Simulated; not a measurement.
# HAl, a composed functional: a self-consistent calculation at fixed positions

Program: an electronic-structure code (development build), plane waves with its own PAW datasets. The system is an isolated atom, molecule or cluster in a periodic box.

## Input

Lengths are in Å, energies in eV and positions fractional. Keys for the starting density, mixing and convergence are left out.

```yaml
crystal:
  lattice:
    - [11.394383, 0.0, 0.0]
    - [0.0, 11.493536, 0.0]
    - [0.0, 0.0, 10.75153]
  atoms:
    - { symbol: H, position: [0.540844106, 0.554460562, 0.495848772], spin: 2.0 }
    - { symbol: Al, position: [0.459155894, 0.445539438, 0.504151228] }
kpoints:
  mp_grid: { grid: [1, 1, 1], shift: [0.0, 0.0, 0.0] }
magnetization:
  spin_polarized: true
scf:
  occupations: { method: gaussian, width: 0.0142 }
hamiltonian:
  pseudopotentials: { kind: paw }
  xc:
    exchange: { pbe: { weight: 1.0, kappa: 0.769, mu: 0.1225 } }
    correlation: lda
basis:
  ecutwfc: 420
```

## Result

- Free energy: -549.2683 eV per cell, -274.6342 eV per atom (its zero depends on the PAW datasets)
- Energy extrapolated to zero smearing: -549.2683 eV per cell
- Valence electrons: 4
- k-points at the start of the run: 1
- Spin: collinear, with every site's spin moment under 0.01 μB

Electrons near each atom are the smooth valence density's integral over a sphere (radii in Å: H 0.66, Al 1.40). The spheres may overlap, only waves up to 11 Å⁻¹ are summed, and the values aren't ionic charges.

| Atom | Electrons |
|---|---|
| H 1 | 0.72 |
| Al 2 | 1.83 |

Long-wave Fourier components of the smooth valence density, as its integral over the cell times exp(-iG·r), in electrons:

| h k l | d, Å | Re | Im |
|---|---|---|---|
| 0 1 0 | 11.493 | -3.35 | -0.56 |
| 1 0 0 | 11.394 | -3.49 | -0.43 |
| 0 0 1 | 10.752 | -3.64 | 0.04 |
| 1 1 0 | 8.092 | 2.49 | 0.71 |
| 1 -1 0 | 8.092 | 3.38 | -0.12 |
| 0 1 1 | 7.852 | 3.11 | 0.42 |
| 0 1 -1 | 7.852 | 3.02 | 0.48 |
| 1 0 1 | 7.820 | 3.22 | 0.32 |
| 1 0 -1 | 7.820 | 3.15 | 0.38 |
| 1 1 1 | 6.465 | -2.37 | -0.56 |
| 1 1 -1 | 6.465 | -2.24 | -0.59 |
| 1 -1 1 | 6.465 | -3.08 | 0.13 |
| 1 -1 -1 | 6.465 | -3.10 | 0.07 |
| 0 2 0 | 5.747 | 1.96 | 0.51 |

This state isn't known to be the ground state.
